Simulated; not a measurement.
# RuCs2I6, a composed functional: a self-consistent calculation at fixed positions

Program: an electronic-structure code (development build), plane waves with its own PAW datasets. The cell is a known structure type with other elements put in, at an estimated volume. It was generated, and needn't be a real material.

## Input

Lengths are in Å, energies in eV and positions fractional. Keys for the starting density, mixing and convergence are left out.

```yaml
crystal:
  lattice:
    - [-4.489171, 4.489171, 4.615549]
    - [4.489171, -4.489171, 4.615549]
    - [4.489171, 4.489171, -4.615549]
  atoms:
    - { symbol: Ru, position: [0.0, 0.0, 0.0] }
    - { symbol: Cs, position: [0.75, 0.25, 0.5] }
    - { symbol: Cs, position: [0.25, 0.75, 0.5] }
    - { symbol: I, position: [0.79379, 0.79379, 0.58758] }
    - { symbol: I, position: [0.79379, 0.20621, 0.0] }
    - { symbol: I, position: [0.20621, 0.20621, 0.41242] }
    - { symbol: I, position: [0.20621, 0.79379, 0.0] }
    - { symbol: I, position: [0.65006, 0.65006, 0.0] }
    - { symbol: I, position: [0.34994, 0.34994, 0.0] }
kpoints:
  mp_grid: { grid: [2, 2, 2], shift: [0, 0, 0] }
magnetization:
  spin_polarized: false
scf:
  occupations: { method: fermi_dirac }
hamiltonian:
  pseudopotentials: { kind: paw }
  xc: { exchange: pbe, correlation: pbe, exx: { coeff: 0.207 } }
basis:
  ecutwfc: 420
```

## Result

The hybrid ran on the mesh above. Its free energy and density were then corrected to a 3×3×3 mesh, by adding the change that a PBE run showed between the two meshes.

- Free energy: -62329.2178 eV per cell, -6925.4686 eV per atom (its zero depends on the PAW datasets)
- Valence electrons: 136
- k-points at the start of the run: 4
- Spin: not polarised

Electrons near each atom are the smooth valence density's integral over a sphere (radii in Å: Ru 1.40, Cs 1.40, I 1.40). The spheres may overlap, only waves up to 11 Å⁻¹ are summed, and the values aren't ionic charges.

| Atom | Electrons |
|---|---|
| Ru 1 | 14.96 |
| Cs 2 | 6.69 |
| Cs 3 | 6.69 |
| I 4 | 15.13 |
| I 5 | 15.13 |
| I 6 | 15.13 |
| I 7 | 15.13 |
| I 8 | 15.03 |
| I 9 | 15.03 |

Long-wave Fourier components of the smooth valence density, as its integral over the cell times exp(-iG·r), in electrons:

| h k l | d, Å | Re | Im |
|---|---|---|---|
| 0 1 0 | 6.436 | 12.9 | 0.00 |
| 0 1 -1 | 6.436 | 12.9 | 0.00 |
| 1 0 0 | 6.436 | 12.9 | 0.00 |
| 1 0 -1 | 6.436 | 12.9 | 0.00 |
| 0 0 1 | 6.349 | 34.7 | 0.00 |
| 1 -1 0 | 6.349 | 34.7 | 0.00 |
| 1 1 -1 | 4.615 | 47.1 | 0.00 |
| 1 -1 1 | 4.489 | 4.03 | 0.00 |
| 1 -1 -1 | 4.489 | 4.03 | 0.00 |
| 0 2 -1 | 3.733 | 16.0 | 0.00 |
| 1 1 0 | 3.733 | 16.0 | 0.00 |
| 1 1 -2 | 3.733 | 16.0 | 0.00 |
| 2 0 -1 | 3.733 | 16.0 | 0.00 |
| 0 1 1 | 3.682 | -13.6 | 0.00 |

This state isn't known to be the ground state.
